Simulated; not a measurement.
# Mn2Se4Cs4, PBE: a self-consistent calculation at fixed positions

Program: an electronic-structure code (development build), plane waves with its own PAW datasets. The cell is strained, with displaced atoms. It was generated, and needn't be a real material.

## Input

Lengths are in Å, energies in eV and positions fractional. Keys for the starting density, mixing and convergence are left out.

```yaml
crystal:
  lattice:
    - [-0.000878, 0.007426, 6.905376]
    - [7.82196, 0.046413, -0.000997]
    - [3.955218, 7.424577, -3.44523]
  atoms:
    - { symbol: Mn, position: [0.257304, 0.985727, 0.035953] }
    - { symbol: Mn, position: [0.759881, 0.993626, 0.993523] }
    - { symbol: Se, position: [0.933197, 0.265658, 0.798927] }
    - { symbol: Se, position: [0.096704, 0.754354, 0.17696] }
    - { symbol: Se, position: [0.625618, 0.067572, 0.192954] }
    - { symbol: Se, position: [0.393643, 0.942182, 0.818172] }
    - { symbol: Cs, position: [0.144655, 0.154599, 0.294315] }
    - { symbol: Cs, position: [0.847803, 0.812445, 0.705953] }
    - { symbol: Cs, position: [0.302018, 0.463442, 0.684989] }
    - { symbol: Cs, position: [0.668704, 0.505919, 0.305276] }
kpoints:
  mp_grid: { grid: [3, 3, 3], shift: [0.5, 0.5, 0.0] }
magnetization:
  spin_polarized: false
scf:
  occupations: { method: fermi_dirac }
  lower_state_search: "off"
hamiltonian:
  pseudopotentials: { kind: paw }
  xc: pbe
basis:
  ecutwfc: 420
```

## Result

- Free energy: -52361.6793 eV per cell, -5236.1679 eV per atom (its zero depends on the PAW datasets)
- Energy extrapolated to zero smearing: -52361.4143 eV per cell
- Valence electrons: 130
- k-points at the start of the run: 14
- Spin: not polarised

Electrons near each atom are the smooth valence density's integral over a sphere (radii in Å: Mn 1.40, Se 1.40, Cs 1.40). The spheres may overlap, only waves up to 11 Å⁻¹ are summed, and the values aren't ionic charges.

| Atom | Electrons |
|---|---|
| Mn 1 | 14.33 |
| Mn 2 | 14.19 |
| Se 3 | 14.96 |
| Se 4 | 15.12 |
| Se 5 | 14.95 |
| Se 6 | 14.94 |
| Cs 7 | 6.69 |
| Cs 8 | 6.68 |
| Cs 9 | 6.70 |
| Cs 10 | 6.68 |

Long-wave Fourier components of the smooth valence density, as its integral over the cell times exp(-iG·r), in electrons:

| h k l | d, Å | Re | Im |
|---|---|---|---|
| 0 0 1 | 7.405 | 41.1 | -2.21 |
| 0 1 1 | 6.950 | 47.9 | -0.99 |
| 0 1 0 | 6.883 | 46.9 | 0.31 |
| 1 0 0 | 6.264 | 6.33 | -1.35 |
| 1 0 -1 | 6.253 | -1.23 | -3.45 |
| 1 -1 -1 | 5.177 | 3.25 | -1.78 |
| 1 1 0 | 5.176 | -0.20 | -0.97 |
| 1 1 1 | 4.261 | 23.8 | -7.25 |
| 1 -1 -2 | 4.255 | 25.2 | -2.47 |
| 1 -1 0 | 4.231 | -23.8 | 0.45 |
| 1 1 -1 | 4.223 | -21.2 | 8.26 |
| 0 1 2 | 4.197 | 24.7 | 2.28 |
| 0 1 -1 | 4.152 | 27.0 | 8.19 |
| 1 0 1 | 4.020 | 2.62 | 0.66 |

This state isn't known to be the ground state.
